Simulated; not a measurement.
# Se4Nb2Ni2, a composed functional: a self-consistent calculation at fixed positions

Program: an electronic-structure code (development build), plane waves with its own PAW datasets. The cell is a known structure type with other elements put in, then strained and with its atoms displaced. It was generated, and needn't be a real material.

## Input

Lengths are in Å, energies in eV and positions fractional. Keys for the starting density, mixing and convergence are left out.

```yaml
crystal:
  lattice:
    - [1.657483, 2.944999, 0.023226]
    - [-1.68735, 2.962243, 0.010873]
    - [0.054607, 0.087028, 15.062229]
  atoms:
    - { symbol: Se, position: [0.303195, 0.331256, 0.140969] }
    - { symbol: Se, position: [0.691025, 0.648664, 0.639157] }
    - { symbol: Se, position: [0.319326, 0.347698, 0.359675] }
    - { symbol: Se, position: [0.641666, 0.687427, 0.854651] }
    - { symbol: Nb, position: [0.975793, 0.007205, 0.254738] }
    - { symbol: Nb, position: [0.981494, 0.988081, 0.750839] }
    - { symbol: Ni, position: [0.989323, 0.968553, 0.992449] }
    - { symbol: Ni, position: [0.992023, 0.023003, 0.50221] }
kpoints:
  mp_grid: { grid: [6, 6, 2], shift: [0.5, 0.0, 0.0] }
magnetization:
  spin_polarized: false
scf:
  occupations: { method: fermi_dirac }
  lower_state_search: "off"
hamiltonian:
  pseudopotentials: { kind: paw }
  xc:
    exchange: { pbe: { weight: 1.0, kappa: 0.689, mu: 0.1846 } }
    correlation: pbesol
basis:
  ecutwfc: 420
```

## Result

- Free energy: -42555.0087 eV per cell, -5319.3761 eV per atom (its zero depends on the PAW datasets)
- Energy extrapolated to zero smearing: -42554.8368 eV per cell
- Valence electrons: 126
- k-points at the start of the run: 36
- Spin: not polarised

Electrons near each atom are the smooth valence density's integral over a sphere (radii in Å: Se 1.40, Nb 1.40, Ni 1.38). The spheres may overlap, only waves up to 11 Å⁻¹ are summed, and the values aren't ionic charges.

| Atom | Electrons |
|---|---|
| Se 1 | 15.14 |
| Se 2 | 15.20 |
| Se 3 | 15.28 |
| Se 4 | 15.31 |
| Nb 5 | 11.62 |
| Nb 6 | 11.66 |
| Ni 7 | 16.96 |
| Ni 8 | 16.98 |

Long-wave Fourier components of the smooth valence density, as its integral over the cell times exp(-iG·r), in electrons:

| h k l | d, Å | Re | Im |
|---|---|---|---|
| 0 0 1 | 15.061 | -0.85 | 1.28 |
| 0 0 2 | 7.531 | -1.19 | 1.71 |
| 0 0 3 | 5.020 | -0.21 | 2.15 |
| 0 0 4 | 3.765 | 1.22 | -0.74 |
| 0 0 5 | 3.012 | 1.08 | 4.09 |
| 1 1 0 | 2.953 | 16.2 | 3.07 |
| 0 1 0 | 2.923 | 17.7 | 1.30 |
| 1 1 1 | 2.905 | 25.8 | 5.87 |
| 1 0 0 | 2.898 | 21.1 | 1.79 |
| 1 1 -1 | 2.892 | -27.9 | 2.06 |
| 0 1 -1 | 2.870 | 30.8 | 3.26 |
| 0 1 1 | 2.869 | -27.0 | 6.21 |
| 1 0 1 | 2.852 | -30.0 | -2.53 |
| 1 0 -1 | 2.839 | 27.6 | -0.12 |

This state isn't known to be the ground state.
